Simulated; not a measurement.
# Si2, r2SCAN: a self-consistent calculation at fixed positions

Program: an electronic-structure code (development build), plane waves with its own PAW datasets. The cell is a known structure type with other elements put in, at an estimated volume. It was generated, and needn't be a real material.

## Input

Lengths are in Å, energies in eV and positions fractional. Keys for the starting density, mixing and convergence are left out.

```yaml
crystal:
  lattice:
    - [2.789574, 0.0, 0.0]
    - [-1.394787, 2.415843, 0.0]
    - [0.0, 0.0, 4.413307]
  atoms:
    - { symbol: Si, position: [0.3333, 0.6667, 0.25] }
    - { symbol: Si, position: [0.6666, 0.3333, 0.75] }
kpoints:
  mp_grid: { grid: [7, 7, 4], shift: [0.0, 0.0, 0.0] }
magnetization:
  spin_polarized: false
scf:
  occupations: { method: fermi_dirac }
  lower_state_search: "off"
hamiltonian:
  pseudopotentials: { kind: paw }
  xc: r2scan
basis:
  ecutwfc: 500
```

## Result

- Free energy: -1276.6245 eV per cell, -638.3123 eV per atom (its zero depends on the PAW datasets)
- Energy extrapolated to zero smearing: -1276.6036 eV per cell
- Valence electrons: 8
- k-points at the start of the run: 48
- Spin: not polarised

Electrons near each atom are the smooth valence density's integral over a sphere (radii in Å: Si 1.40). The spheres may overlap, only waves up to 11 Å⁻¹ are summed, and the values aren't ionic charges.

| Atom | Electrons |
|---|---|
| Si 1 | 3.31 |
| Si 2 | 3.31 |

Long-wave Fourier components of the smooth valence density, as its integral over the cell times exp(-iG·r), in electrons:

| h k l | d, Å | Re | Im |
|---|---|---|---|
| 0 1 0 | 2.416 | -0.38 | 0.00 |
| 1 0 0 | 2.416 | -0.38 | 0.00 |
| 1 -1 0 | 2.416 | -0.38 | 0.00 |
| 0 0 2 | 2.207 | -0.34 | 0.00 |
| 0 1 1 | 2.119 | 0.15 | 0.00 |
| 0 1 -1 | 2.119 | -0.15 | 0.00 |
| 1 0 1 | 2.119 | -0.15 | 0.00 |
| 1 0 -1 | 2.119 | 0.15 | 0.00 |
| 1 -1 1 | 2.119 | 0.15 | 0.00 |
| 1 -1 -1 | 2.119 | -0.15 | 0.00 |
| 0 1 2 | 1.629 | -0.19 | 0.00 |
| 0 1 -2 | 1.629 | -0.19 | 0.00 |
| 1 0 2 | 1.629 | -0.19 | 0.00 |
| 1 0 -2 | 1.629 | -0.19 | 0.00 |

This state isn't known to be the ground state.
